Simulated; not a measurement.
# FeAlF5, r2SCAN: a self-consistent calculation at fixed positions

Program: an electronic-structure code (development build), plane waves with its own PAW datasets. The cell is strained, with displaced atoms. It was generated, and needn't be a real material.

## Input

Lengths are in Å, energies in eV and positions fractional. Keys for the starting density, mixing and convergence are left out.

```yaml
crystal:
  lattice:
    - [-0.006601, 0.003696, 3.586189]
    - [3.728936, -3.112017, 1.78298]
    - [3.750446, 3.129873, -1.796765]
  atoms:
    - { symbol: Fe, position: [0.991344, 0.999299, 0.001822] }
    - { symbol: Al, position: [0.003958, 0.494067, 0.498826] }
    - { symbol: F, position: [0.984315, 0.747022, 0.743129] }
    - { symbol: F, position: [0.997617, 0.258456, 0.250422] }
    - { symbol: F, position: [0.503943, 0.498398, 0.499352] }
    - { symbol: F, position: [0.712753, 0.791696, 0.212452] }
    - { symbol: F, position: [0.291998, 0.209108, 0.787582] }
kpoints:
  mp_grid: { grid: [6, 4, 4], shift: [0.5, 0.5, 0.0] }
magnetization:
  spin_polarized: true
scf:
  occupations: { method: fermi_dirac, width: 0.0162 }
hamiltonian:
  pseudopotentials: { kind: paw }
  xc: r2scan
basis:
  ecutwfc: 500
```

## Result

- Free energy: -9082.9936 eV per cell, -1297.5705 eV per atom (its zero depends on the PAW datasets)
- Energy extrapolated to zero smearing: -9082.9936 eV per cell
- Valence electrons: 54
- k-points at the start of the run: 48
- Spin: collinear
- Total spin moment of the cell: about 4.0 μB

Electrons near each atom are the smooth valence density's integral over a sphere (radii in Å: Fe 1.40, Al 1.40, F 0.96). The spheres may overlap, only waves up to 11 Å⁻¹ are summed, and the values aren't ionic charges. The spin moments are the program's own, from other spheres that don't overlap.

| Atom | Electrons | Spin moment, μB |
|---|---|---|
| Fe 1 | 15.34 | 3.35 |
| Al 2 | 4.53 | 0.00 |
| F 3 | 6.80 | 0.06 |
| F 4 | 6.82 | 0.05 |
| F 5 | 6.86 | 0.00 |
| F 6 | 6.79 | 0.05 |
| F 7 | 6.80 | 0.04 |

Long-wave Fourier components of the smooth valence density, as its integral over the cell times exp(-iG·r), in electrons:

| h k l | d, Å | Re | Im |
|---|---|---|---|
| 0 0 1 | 4.805 | 8.49 | -0.19 |
| 0 1 0 | 4.783 | 8.61 | -0.04 |
| 0 1 1 | 3.740 | 19.2 | -0.03 |
| 1 0 -1 | 3.238 | 5.68 | 0.80 |
| 1 1 0 | 3.229 | 4.58 | 0.76 |
| 0 1 -1 | 3.123 | 18.8 | -0.17 |
| 1 0 0 | 3.113 | 14.7 | 1.43 |
| 1 1 -1 | 3.107 | 14.7 | 1.18 |
| 0 0 2 | 2.403 | -3.34 | -0.57 |
| 1 0 -2 | 2.397 | -6.46 | 0.80 |
| 1 -1 -1 | 2.393 | -6.88 | 0.31 |
| 1 1 1 | 2.391 | -6.39 | 0.00 |
| 0 2 0 | 2.391 | -3.11 | 0.57 |
| 1 2 0 | 2.383 | -6.79 | 0.50 |

This state isn't known to be the ground state.
